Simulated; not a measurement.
# V2F6, r2SCAN +U: a self-consistent calculation at fixed positions

Program: an electronic-structure code (development build), plane waves with its own PAW datasets. The cell matches entry 1000468 of the Crystallography Open Database, at 1.022 times its volume per atom.

## Input

Lengths are in Å, energies in eV and positions fractional. Keys for the starting density, mixing and convergence are left out.

```yaml
crystal:
  lattice:
    - [2.60311174, 1.50290415, 4.51245995]
    - [-2.60311174, 1.50290415, 4.51245995]
    - [0.0, -3.00581837, 4.51245995]
  atoms:
    - { symbol: V, position: [0.0, 0.0, 0.0] }
    - { symbol: V, position: [0.5, 0.5, 0.5] }
    - { symbol: F, position: [0.6501, 0.8499, 0.25] }
    - { symbol: F, position: [0.25, 0.6501, 0.8499] }
    - { symbol: F, position: [0.8499, 0.25, 0.6501] }
    - { symbol: F, position: [0.3499, 0.1501, 0.75] }
    - { symbol: F, position: [0.75, 0.3499, 0.1501] }
    - { symbol: F, position: [0.1501, 0.75, 0.3499] }
kpoints:
  mp_grid: { grid: [4, 4, 4], shift: [0.5, 0.5, 0.5] }
magnetization:
  spin_polarized: true
scf:
  occupations: { method: fermi_dirac }
hamiltonian:
  pseudopotentials: { kind: paw }
  xc: r2scan
  hubbard:
    projectors: all-electron-ortho-atomic
    sites: [{ species: V, l: d, u_eff: 2.89 }]
basis:
  ecutwfc: 500
```

## Result

- Free energy: -10698.8092 eV per cell, -1337.3512 eV per atom (its zero depends on the PAW datasets)
- Energy extrapolated to zero smearing: -10698.8092 eV per cell
- Valence electrons: 68
- k-points at the start of the run: 32 (the crystal's symmetry wasn't imposed)
- Spin: collinear
- Total spin moment of the cell: about 0.0 μB

Electrons near each atom are the smooth valence density's integral over a sphere (radii in Å: V 1.40, F 0.96). The spheres may overlap, only waves up to 11 Å⁻¹ are summed, and the values aren't ionic charges. The spin moments are the program's own, from other spheres that don't overlap.

| Atom | Electrons | Spin moment, μB |
|---|---|---|
| V 1 | 12.66 | -1.55 |
| V 2 | 12.66 | 1.55 |
| F 3 | 6.79 | 0.00 |
| F 4 | 6.79 | 0.00 |
| F 5 | 6.79 | 0.00 |
| F 6 | 6.79 | 0.00 |
| F 7 | 6.79 | 0.00 |
| F 8 | 6.79 | 0.00 |

Long-wave Fourier components of the smooth valence density, as its integral over the cell times exp(-iG·r), in electrons:

| h k l | d, Å | Re | Im |
|---|---|---|---|
| 1 0 1 | 3.752 | 25.9 | 0.00 |
| 0 1 1 | 3.752 | 25.9 | 0.00 |
| 1 1 0 | 3.752 | 25.9 | 0.00 |
| 1 1 2 | 2.707 | 8.77 | 0.00 |
| 2 1 1 | 2.707 | 8.77 | 0.00 |
| 1 2 1 | 2.707 | 8.77 | 0.00 |
| 1 0 -1 | 2.603 | 1.37 | 0.00 |
| 0 1 -1 | 2.603 | 1.37 | 0.00 |
| 1 -1 0 | 2.603 | 1.37 | 0.00 |
| 2 2 2 | 2.256 | -14.0 | 0.00 |
| 0 1 2 | 2.255 | -19.2 | 0.00 |
| 1 0 2 | 2.255 | 19.2 | 0.00 |
| 2 0 1 | 2.255 | -19.2 | 0.00 |
| 0 2 1 | 2.255 | 19.2 | 0.00 |

This state isn't known to be the ground state.
